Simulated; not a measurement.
# Au2Al4, r2SCAN: a self-consistent calculation at fixed positions

Program: an electronic-structure code (development build), plane waves with its own PAW datasets. The cell is a crystal's, with a point defect. It was generated, and needn't be a real material.

## Input

Lengths are in Å, energies in eV and positions fractional. Keys for the starting density, mixing and convergence are left out.

```yaml
crystal:
  lattice:
    - [-3.083274, 6.169975, 2.914082]
    - [3.072694, -0.08949, 3.082481]
    - [2.999221, 3.05097, -0.016017]
  atoms:
    - { symbol: Au, position: [0.963024, 0.999263, 0.025628] }
    - { symbol: Al, position: [0.531151, 0.494832, 0.950271] }
    - { symbol: Al, position: [0.136972, 0.430297, 0.200825] }
    - { symbol: Al, position: [0.574315, 0.893969, 0.231383] }
    - { symbol: Al, position: [0.34515, 0.172503, 0.795155] }
    - { symbol: Au, position: [0.889349, 0.624979, 0.712621] }
kpoints:
  mp_grid: { grid: [3, 5, 5], shift: [0.0, 0.0, 0.0] }
magnetization:
  spin_polarized: false
scf:
  occupations: { method: gaussian, width: 0.0308 }
  lower_state_search: "off"
hamiltonian:
  pseudopotentials: { kind: paw }
  xc: r2scan
basis:
  ecutwfc: 500
```

## Result

- Free energy: -28487.4059 eV per cell, -4747.9010 eV per atom (its zero depends on the PAW datasets)
- Energy extrapolated to zero smearing: -28487.4052 eV per cell
- Valence electrons: 50
- k-points at the start of the run: 38
- Spin: not polarised

Electrons near each atom are the smooth valence density's integral over a sphere (radii in Å: Au 1.40, Al 1.40). The spheres may overlap, only waves up to 11 Å⁻¹ are summed, and the values aren't ionic charges.

| Atom | Electrons |
|---|---|
| Au 1 | 18.17 |
| Al 2 | 2.44 |
| Al 3 | 1.95 |
| Al 4 | 2.14 |
| Al 5 | 2.10 |
| Au 6 | 18.10 |

Long-wave Fourier components of the smooth valence density, as its integral over the cell times exp(-iG·r), in electrons:

| h k l | d, Å | Re | Im |
|---|---|---|---|
| 1 0 0 | 6.993 | 26.0 | 13.0 |
| 0 1 0 | 3.742 | 3.33 | 9.03 |
| 1 0 1 | 3.714 | 2.09 | 8.35 |
| 0 1 1 | 3.656 | 6.33 | -13.9 |
| 1 -1 0 | 3.627 | 12.7 | -9.79 |
| 0 0 1 | 3.513 | 11.5 | 10.2 |
| 2 0 0 | 3.497 | 15.0 | 17.9 |
| 1 1 1 | 3.490 | 15.3 | -11.0 |
| 2 0 1 | 3.088 | -1.38 | 2.41 |
| 1 1 0 | 3.047 | -1.16 | 3.97 |
| 1 -1 -1 | 3.037 | -1.06 | 7.46 |
| 2 -1 0 | 2.869 | 15.9 | -4.24 |
| 2 1 1 | 2.770 | 18.3 | -3.97 |
| 1 0 -1 | 2.768 | 14.3 | -5.61 |

This state isn't known to be the ground state.
